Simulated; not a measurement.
# ClBi2B4Hf, PBE: a self-consistent calculation at fixed positions

Program: an electronic-structure code (development build), plane waves with its own PAW datasets. The cell is a known structure type with other elements put in, at an estimated volume. It was generated, and needn't be a real material.

## Input

Lengths are in Å, energies in eV and positions fractional. Keys for the starting density, mixing and convergence are left out.

```yaml
crystal:
  lattice:
    - [3.731769, 0.0, 0.0]
    - [0.0, 3.731769, 0.0]
    - [0.0, 0.0, 8.635401]
  atoms:
    - { symbol: Cl, position: [0.0, 0.0, 0.5] }
    - { symbol: Bi, position: [0.5, 0.5, 0.7194] }
    - { symbol: Bi, position: [0.5, 0.5, 0.2806] }
    - { symbol: B, position: [0.5, 0.0, 0.847] }
    - { symbol: B, position: [0.0, 0.5, 0.847] }
    - { symbol: B, position: [0.5, 0.0, 0.153] }
    - { symbol: B, position: [0.0, 0.5, 0.153] }
    - { symbol: Hf, position: [0.0, 0.0, 0.0] }
kpoints:
  mp_grid: { grid: [5, 5, 2], shift: [0.5, 0.5, 0.0] }
magnetization:
  spin_polarized: false
scf:
  occupations: { method: fermi_dirac }
  lower_state_search: "off"
hamiltonian:
  pseudopotentials: { kind: paw }
  xc: pbe
basis:
  ecutwfc: 420
```

## Result

- Free energy: -42206.7925 eV per cell, -5275.8491 eV per atom (its zero depends on the PAW datasets)
- Energy extrapolated to zero smearing: -42206.7361 eV per cell
- Valence electrons: 75
- k-points at the start of the run: 12
- Spin: not polarised

Electrons near each atom are the smooth valence density's integral over a sphere (radii in Å: Cl 1.28, Bi 1.40, B 1.15, Hf 1.40). The spheres may overlap, only waves up to 11 Å⁻¹ are summed, and the values aren't ionic charges.

| Atom | Electrons |
|---|---|
| Cl 1 | 6.22 |
| Bi 2 | 13.27 |
| Bi 3 | 13.27 |
| B 4 | 2.99 |
| B 5 | 2.99 |
| B 6 | 2.99 |
| B 7 | 2.99 |
| Hf 8 | 24.71 |

Long-wave Fourier components of the smooth valence density, as its integral over the cell times exp(-iG·r), in electrons:

| h k l | d, Å | Re | Im |
|---|---|---|---|
| 0 0 1 | 8.635 | 19.1 | 0.00 |
| 0 0 2 | 4.318 | 3.66 | 0.00 |
| 0 1 0 | 3.732 | 5.22 | 0.00 |
| 1 0 0 | 3.732 | 5.22 | 0.00 |
| 0 1 1 | 3.426 | 18.2 | 0.00 |
| 0 1 -1 | 3.426 | 18.2 | 0.00 |
| 1 0 1 | 3.426 | 18.2 | 0.00 |
| 1 0 -1 | 3.426 | 18.2 | 0.00 |
| 0 0 3 | 2.878 | 16.9 | 0.00 |
| 0 1 2 | 2.823 | 33.6 | 0.00 |
| 0 1 -2 | 2.823 | 33.6 | 0.00 |
| 1 0 2 | 2.823 | 33.6 | 0.00 |
| 1 0 -2 | 2.823 | 33.6 | 0.00 |
| 1 1 0 | 2.639 | 27.8 | 0.00 |

This state isn't known to be the ground state.
